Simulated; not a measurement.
# Tb2As2, PBE +U: a self-consistent calculation at fixed positions

Program: an electronic-structure code (development build), plane waves with its own PAW datasets. The cell matches entry 1008992 of the Crystallography Open Database, at 1.020 times its volume per atom.

## Input

Lengths are in Å, energies in eV and positions fractional. Keys for the starting density, mixing and convergence are left out.

```yaml
crystal:
  lattice:
    - [2.93122174, 2.93122174, 5.86244349]
    - [5.86244349, 2.93122174, 2.93122174]
    - [2.93122174, 5.86244349, 2.93122174]
  atoms:
    - { symbol: Tb, position: [0.25, 0.25, 0.25] }
    - { symbol: Tb, position: [0.75, 0.75, 0.75] }
    - { symbol: As, position: [0.0, 0.0, 0.0] }
    - { symbol: As, position: [0.5, 0.5, 0.5] }
kpoints:
  mp_grid: { grid: [5, 5, 5], shift: [0.5, 0.5, 0.5] }
magnetization:
  spin_polarized: true
scf:
  occupations: { method: fermi_dirac }
hamiltonian:
  pseudopotentials: { kind: paw }
  xc: pbe
  hubbard:
    projectors: all-electron-ortho-atomic
    sites: [{ species: Tb, l: f, u_eff: 3.66 }]
basis:
  ecutwfc: 420
```

## Result

- Free energy: -29605.2128 eV per cell, -7401.3032 eV per atom (its zero depends on the PAW datasets)
- Energy extrapolated to zero smearing: -29605.2037 eV per cell
- Valence electrons: 68
- k-points at the start of the run: 19
- Spin: collinear
- Total spin moment of the cell: about 12.0 μB

Electrons near each atom are the smooth valence density's integral over a sphere (radii in Å: Tb 1.40, As 1.40). The spheres may overlap, only waves up to 11 Å⁻¹ are summed, and the values aren't ionic charges. The spin moments are the program's own, from other spheres that don't overlap.

| Atom | Electrons | Spin moment, μB |
|---|---|---|
| Tb 1 | 16.69 | 6.00 |
| Tb 2 | 16.69 | 6.00 |
| As 3 | 14.25 | -0.07 |
| As 4 | 14.25 | -0.07 |

Long-wave Fourier components of the smooth valence density, as its integral over the cell times exp(-iG·r), in electrons:

| h k l | d, Å | Re | Im |
|---|---|---|---|
| 0 1 1 | 3.385 | -3.15 | 0.00 |
| 1 1 0 | 3.385 | -3.15 | 0.00 |
| 1 0 1 | 3.385 | -3.15 | 0.00 |
| 2 2 2 | 3.385 | -3.15 | 0.00 |
| 1 1 2 | 2.931 | 42.4 | 0.00 |
| 2 1 1 | 2.931 | 42.4 | 0.00 |
| 1 2 1 | 2.931 | 42.4 | 0.00 |
| 0 1 -1 | 2.073 | 30.7 | 0.00 |
| 1 0 -1 | 2.073 | 30.7 | 0.00 |
| 1 -1 0 | 2.073 | 30.7 | 0.00 |
| 3 2 3 | 2.073 | 30.7 | 0.00 |
| 2 3 3 | 2.073 | 30.7 | 0.00 |
| 3 3 2 | 2.073 | 30.7 | 0.00 |
| 0 0 2 | 1.768 | -0.32 | 0.00 |

This state isn't known to be the ground state. An open f shell has many self-consistent states, and a run often ends in a higher one.
